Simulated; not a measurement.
# K2MnSe2O6, a composed functional: a self-consistent calculation at fixed positions

Program: an electronic-structure code (development build), plane waves with its own PAW datasets. The cell is a slab in vacuum. It was generated, and needn't be a real material.

## Input

Lengths are in Å, energies in eV and positions fractional. Keys for the starting density, mixing and convergence are left out.

```yaml
crystal:
  lattice:
    - [5.516494, 0.0, 0.0]
    - [-2.714999, 6.318634, 0.0]
    - [0.0, 0.0, 13.032729]
  atoms:
    - { symbol: K, position: [0.462165, 0.41792, 0.247146] }
    - { symbol: K, position: [0.891058, 0.33274, 0.110936] }
    - { symbol: Mn, position: [0.240879, 0.920414, 0.18918] }
    - { symbol: Se, position: [0.697669, 0.87673, 0.042443] }
    - { symbol: Se, position: [0.734836, 0.915054, 0.306017] }
    - { symbol: O, position: [0.361862, 0.722171, 0.086793] }
    - { symbol: O, position: [0.86435, 0.750694, 0.095229] }
    - { symbol: O, position: [0.061639, 0.59281, 0.27647] }
    - { symbol: O, position: [0.027978, 0.105657, 0.267989] }
    - { symbol: O, position: [0.3295, 0.17549, 0.102666] }
    - { symbol: O, position: [0.535546, 0.070699, 0.25583] }
kpoints:
  mp_grid: { grid: [4, 3, 1], shift: [0.5, 0.0, 0.0] }
magnetization:
  spin_polarized: false
scf:
  occupations: { method: gaussian, width: 0.0147 }
  lower_state_search: "off"
hamiltonian:
  pseudopotentials: { kind: paw }
  xc: { exchange: rpbe, correlation: pbe }
basis:
  ecutwfc: 420
```

## Result

- Free energy: -21345.3948 eV per cell, -1940.4904 eV per atom (its zero depends on the PAW datasets)
- Energy extrapolated to zero smearing: -21345.3933 eV per cell
- Valence electrons: 101
- k-points at the start of the run: 6
- Spin: not polarised

Electrons near each atom are the smooth valence density's integral over a sphere (radii in Å: K 1.40, Mn 1.40, Se 1.40, O 0.95). The spheres may overlap, only waves up to 11 Å⁻¹ are summed, and the values aren't ionic charges.

| Atom | Electrons |
|---|---|
| K 1 | 7.91 |
| K 2 | 7.86 |
| Mn 3 | 14.72 |
| Se 4 | 15.95 |
| Se 5 | 15.54 |
| O 6 | 5.56 |
| O 7 | 5.74 |
| O 8 | 5.35 |
| O 9 | 5.68 |
| O 10 | 5.46 |
| O 11 | 5.66 |

Long-wave Fourier components of the smooth valence density, as its integral over the cell times exp(-iG·r), in electrons:

| h k l | d, Å | Re | Im |
|---|---|---|---|
| 0 0 1 | 13.033 | 34.7 | -74.1 |
| 0 0 2 | 6.516 | -25.0 | -27.5 |
| 0 1 0 | 6.319 | 30.3 | 16.8 |
| 0 1 1 | 5.686 | 15.8 | -11.9 |
| 0 1 -1 | 5.686 | 0.63 | 31.2 |
| 1 0 0 | 5.068 | -3.68 | 9.43 |
| 1 -1 0 | 5.043 | 4.06 | 9.82 |
| 1 0 1 | 4.724 | -2.23 | 3.68 |
| 1 0 -1 | 4.724 | -3.71 | 1.29 |
| 1 -1 1 | 4.703 | 1.73 | 1.17 |
| 1 -1 -1 | 4.703 | -1.00 | 2.71 |
| 0 1 2 | 4.536 | -3.89 | 3.29 |
| 0 1 -2 | 4.536 | -10.7 | 9.69 |
| 0 0 3 | 4.344 | 6.92 | 2.44 |

This state isn't known to be the ground state.
